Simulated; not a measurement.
# B4Ir4Ca2, r2SCAN: a self-consistent calculation at fixed positions

Program: an electronic-structure code (development build), plane waves with its own PAW datasets. The cell is strained, with displaced atoms. It was generated, and needn't be a real material.

## Input

Lengths are in Å, energies in eV and positions fractional. Keys for the starting density, mixing and convergence are left out.

```yaml
crystal:
  lattice:
    - [-0.002694, 4.506126, 2.862083]
    - [0.003713, -4.507128, 2.863662]
    - [5.217692, -0.003211, -2.861942]
  atoms:
    - { symbol: B, position: [0.29119, 0.662329, 0.965751] }
    - { symbol: B, position: [0.715363, 0.312152, 0.057733] }
    - { symbol: B, position: [0.4238, 0.566786, 0.489699] }
    - { symbol: B, position: [0.096521, 0.971279, 0.504007] }
    - { symbol: Ir, position: [0.398819, 0.363144, 0.751454] }
    - { symbol: Ir, position: [0.647576, 0.652507, 0.279604] }
    - { symbol: Ir, position: [0.366621, 0.860327, 0.75115] }
    - { symbol: Ir, position: [0.117387, 0.60725, 0.242529] }
    - { symbol: Ca, position: [0.997821, 0.979273, 0.989631] }
    - { symbol: Ca, position: [0.769174, 0.26621, 0.51728] }
kpoints:
  mp_grid: { grid: [4, 4, 4], shift: [0.5, 0.5, 0.5] }
magnetization:
  spin_polarized: false
scf:
  occupations: { method: gaussian, width: 0.0712 }
  lower_state_search: "off"
hamiltonian:
  pseudopotentials: { kind: paw }
  xc: r2scan
basis:
  ecutwfc: 500
```

## Result

- Free energy: -52069.9068 eV per cell, -5206.9907 eV per atom (its zero depends on the PAW datasets)
- Energy extrapolated to zero smearing: -52069.9037 eV per cell
- Valence electrons: 100
- k-points at the start of the run: 32
- Spin: not polarised

Electrons near each atom are the smooth valence density's integral over a sphere (radii in Å: B 1.15, Ir 1.40, Ca 1.40). The spheres may overlap, only waves up to 11 Å⁻¹ are summed, and the values aren't ionic charges.

| Atom | Electrons |
|---|---|
| B 1 | 3.41 |
| B 2 | 3.47 |
| B 3 | 3.53 |
| B 4 | 3.57 |
| Ir 5 | 16.69 |
| Ir 6 | 16.60 |
| Ir 7 | 16.75 |
| Ir 8 | 16.83 |
| Ca 9 | 8.57 |
| Ca 10 | 8.62 |

Long-wave Fourier components of the smooth valence density, as the integral over the cell of the density times exp(-iG·r), in electrons:

| h k l | d, Å | Re | Im |
|---|---|---|---|
| 0 0 1 | 5.218 | -1.92 | 1.23 |
| 1 -1 0 | 4.507 | -0.71 | -1.39 |
| 0 1 0 | 4.388 | -13.2 | 13.8 |
| 1 0 -1 | 4.386 | -12.0 | 13.0 |
| 0 1 -1 | 4.384 | -11.3 | -12.8 |
| 1 0 0 | 4.384 | -10.4 | -10.6 |
| 1 -1 -1 | 3.413 | 2.26 | -0.54 |
| 1 -1 1 | 3.408 | 7.61 | -0.87 |
| 1 1 -1 | 2.863 | 0.17 | -2.52 |
| 0 1 1 | 2.825 | 18.5 | 17.0 |
| 1 0 -2 | 2.824 | 18.1 | 18.2 |
| 1 0 1 | 2.823 | 19.3 | -20.4 |
| 0 1 -2 | 2.822 | 21.1 | -16.1 |
| 0 0 2 | 2.609 | -19.7 | 1.93 |

This state isn't known to be the ground state.
